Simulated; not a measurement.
# Pb2W2O8Hg, a composed functional: a self-consistent calculation at fixed positions

Program: an electronic-structure code (development build), plane waves with its own PAW datasets. The cell is a crystal's, with a point defect. It was generated, and needn't be a real material.

## Input

Lengths are in Å, energies in eV and positions fractional. Keys for the starting density, mixing and convergence are left out.

```yaml
crystal:
  lattice:
    - [0.033571, 5.661551, -0.016014]
    - [5.656055, 0.033571, -0.005437]
    - [2.850789, 2.865161, -6.31065]
  atoms:
    - { symbol: Pb, position: [0.871617, 0.628138, 0.743834] }
    - { symbol: Pb, position: [0.126082, 0.366853, 0.257068] }
    - { symbol: W, position: [0.374491, 0.135195, 0.747652] }
    - { symbol: W, position: [0.62576, 0.880857, 0.251069] }
    - { symbol: O, position: [0.151379, 0.278005, 0.912861] }
    - { symbol: O, position: [0.772884, 0.937188, 0.413131] }
    - { symbol: O, position: [0.420245, 0.816131, 0.916189] }
    - { symbol: O, position: [0.323626, 0.646613, 0.409671] }
    - { symbol: O, position: [0.839628, 0.726023, 0.086255] }
    - { symbol: O, position: [0.245046, 0.08121, 0.568355] }
    - { symbol: O, position: [0.575769, 0.192064, 0.079915] }
    - { symbol: O, position: [0.677458, 0.345694, 0.586407] }
    - { symbol: Hg, position: [0.825399, 0.076107, 0.822074] }
kpoints:
  mp_grid: { grid: [4, 4, 3], shift: [0.5, 0.0, 0.0] }
magnetization:
  spin_polarized: false
scf:
  occupations: { method: gaussian, width: 0.0411 }
  lower_state_search: "off"
hamiltonian:
  pseudopotentials: { kind: paw }
  xc: { exchange: r2scan, correlation: pbe }
total_charge: 2
basis:
  ecutwfc: 500
```

## Result

- Free energy: -63022.2712 eV per cell, -4847.8670 eV per atom (its zero depends on the PAW datasets)
- Energy extrapolated to zero smearing: -63022.2712 eV per cell
- Valence electrons: 122
- k-points at the start of the run: 24
- Spin: not polarised

Electrons near each atom are the smooth valence density's integral over a sphere (radii in Å: Pb 1.40, W 1.40, O 0.95, Hg 1.40). The spheres may overlap, only waves up to 11 Å⁻¹ are summed, and the values aren't ionic charges.

| Atom | Electrons |
|---|---|
| Pb 1 | 11.64 |
| Pb 2 | 11.57 |
| W 3 | 13.49 |
| W 4 | 13.39 |
| O 5 | 5.70 |
| O 6 | 5.68 |
| O 7 | 5.68 |
| O 8 | 5.67 |
| O 9 | 5.71 |
| O 10 | 5.66 |
| O 11 | 5.74 |
| O 12 | 5.76 |
| Hg 13 | 18.69 |

Long-wave Fourier components of the smooth valence density, as its integral over the cell times exp(-iG·r), in electrons:

| h k l | d, Å | Re | Im |
|---|---|---|---|
| 0 0 1 | 6.300 | 6.42 | 15.2 |
| 1 0 1 | 5.175 | -3.48 | 13.4 |
| 0 1 1 | 5.163 | 19.6 | 9.33 |
| 0 1 0 | 5.156 | 20.7 | -9.32 |
| 1 0 0 | 5.153 | 0.13 | 14.9 |
| 1 1 1 | 4.025 | -1.95 | 13.9 |
| 1 -1 0 | 3.978 | 1.24 | 15.2 |
| 1 1 2 | 3.400 | 21.0 | 3.67 |
| 1 1 0 | 3.384 | -23.0 | 8.79 |
| 1 0 2 | 3.382 | -5.49 | -2.51 |
| 0 1 2 | 3.375 | -7.72 | 13.5 |
| 0 1 -1 | 3.369 | -6.82 | -11.8 |
| 1 -1 1 | 3.367 | 20.9 | 5.95 |
| 1 0 -1 | 3.364 | 7.55 | 0.41 |

This state isn't known to be the ground state.
